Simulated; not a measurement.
# NLa, PBE: a self-consistent calculation at fixed positions

Program: an electronic-structure code (development build), plane waves with its own PAW datasets. The cell is a known structure type with other elements put in, then strained and with its atoms displaced. It was generated, and needn't be a real material.

## Input

Lengths are in Å, energies in eV and positions fractional. Keys for the starting density, mixing and convergence are left out.

```yaml
crystal:
  lattice:
    - [-0.060543, 2.781505, 2.797186]
    - [2.819573, -0.041184, 2.777827]
    - [2.820354, 2.762927, -0.041965]
  atoms:
    - { symbol: "N", position: [0.996208, 0.027628, 0.988211] }
    - { symbol: La, position: [0.417699, 0.491458, 0.587099] }
kpoints:
  mp_grid: { grid: [6, 6, 6], shift: [0.5, 0.5, 0.5] }
magnetization:
  spin_polarized: false
scf:
  occupations: { method: fermi_dirac }
  lower_state_search: "off"
hamiltonian:
  pseudopotentials: { kind: paw }
  xc: pbe
basis:
  ecutwfc: 420
```

## Result

- Free energy: -6636.3262 eV per cell, -3318.1631 eV per atom (its zero depends on the PAW datasets)
- Energy extrapolated to zero smearing: -6636.3261 eV per cell
- Valence electrons: 16
- k-points at the start of the run: 108
- Spin: not polarised

Electrons near each atom are the smooth valence density's integral over a sphere (radii in Å: N 1.02, La 1.40). The spheres may overlap, only waves up to 11 Å⁻¹ are summed, and the values aren't ionic charges.

| Atom | Electrons |
|---|---|
| N 1 | 4.61 |
| La 2 | 8.15 |

Long-wave Fourier components of the smooth valence density, as its integral over the cell times exp(-iG·r), in electrons:

| h k l | d, Å | Re | Im |
|---|---|---|---|
| 1 0 0 | 3.290 | -0.24 | -2.22 |
| 0 0 1 | 3.261 | -0.16 | 2.69 |
| 0 1 0 | 3.261 | -0.87 | -0.90 |
| 1 1 1 | 3.197 | -0.77 | -0.39 |
| 0 1 1 | 2.849 | 6.61 | -2.06 |
| 1 1 0 | 2.808 | 6.28 | 1.39 |
| 1 0 1 | 2.792 | 6.83 | 0.22 |
| 1 0 -1 | 2.022 | 2.70 | 1.20 |
| 1 -1 0 | 2.016 | 3.25 | 1.05 |
| 0 1 -1 | 1.988 | 3.00 | 0.31 |
| 1 2 1 | 1.978 | 3.18 | -0.37 |
| 1 1 2 | 1.973 | 3.06 | -0.68 |
| 2 1 1 | 1.972 | 3.02 | 0.59 |
| 1 -1 -1 | 1.732 | 1.01 | -0.44 |

This state isn't known to be the ground state.
